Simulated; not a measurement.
# TbSe, r2SCAN +U: a self-consistent calculation at fixed positions

Program: an electronic-structure code (development build), plane waves with its own PAW datasets. The cell is a known structure type with other elements put in, at an estimated volume. It was generated, and needn't be a real material.

## Input

Lengths are in Å, energies in eV and positions fractional. Keys for the starting density, mixing and convergence are left out.

```yaml
crystal:
  lattice:
    - [0.0, 2.929315, 2.929315]
    - [2.929315, 0.0, 2.929315]
    - [2.929315, 2.929315, 0.0]
  atoms:
    - { symbol: Tb, position: [0.0, 0.0, 0.0] }
    - { symbol: Se, position: [0.5, 0.5, 0.5] }
kpoints:
  mp_grid: { grid: [5, 5, 5], shift: [0.0, 0.0, 0.0] }
magnetization:
  spin_polarized: false
scf:
  occupations: { method: methfessel_paxton, width: 0.138 }
hamiltonian:
  pseudopotentials: { kind: paw }
  xc: r2scan
  hubbard:
    projectors: all-electron-ortho-atomic
    sites: [{ species: Tb, l: f, u_eff: 6.41 }]
basis:
  ecutwfc: 500
```

## Result

- Free energy: -15432.6319 eV per cell, -7716.3159 eV per atom (its zero depends on the PAW datasets)
- Energy extrapolated to zero smearing: -15432.6348 eV per cell
- Valence electrons: 35
- k-points at the start of the run: 63 (the crystal's symmetry wasn't imposed)
- Spin: not polarised

Electrons near each atom are the smooth valence density's integral over a sphere (radii in Å: Tb 1.40, Se 1.40). The spheres may overlap, only waves up to 11 Å⁻¹ are summed, and the values aren't ionic charges.

| Atom | Electrons |
|---|---|
| Tb 1 | 16.73 |
| Se 2 | 15.24 |

Eigenvalues of the Hubbard occupation matrices (for one spin):

- Tb 1 4f: 0.01 0.03 0.04 1.00 1.00 1.00 1.00

Long-wave Fourier components of the smooth valence density, as its integral over the cell times exp(-iG·r), in electrons:

| h k l | d, Å | Re | Im |
|---|---|---|---|
| 0 1 0 | 3.382 | 0.74 | 0.00 |
| 1 0 0 | 3.382 | 0.75 | 0.00 |
| 0 0 1 | 3.382 | 0.74 | 0.00 |
| 1 1 1 | 3.382 | 0.75 | 0.00 |
| 0 1 1 | 2.929 | 22.0 | 0.00 |
| 1 0 1 | 2.929 | 22.0 | 0.00 |
| 1 1 0 | 2.929 | 22.0 | 0.00 |
| 1 -1 0 | 2.071 | 16.0 | 0.00 |
| 0 1 -1 | 2.071 | 16.0 | 0.00 |
| 1 0 -1 | 2.071 | 16.0 | 0.00 |
| 1 1 2 | 2.071 | 16.0 | 0.00 |
| 1 2 1 | 2.071 | 16.0 | 0.00 |
| 2 1 1 | 2.071 | 16.0 | 0.00 |
| 1 -1 1 | 1.766 | -0.42 | 0.00 |

This state isn't known to be the ground state.
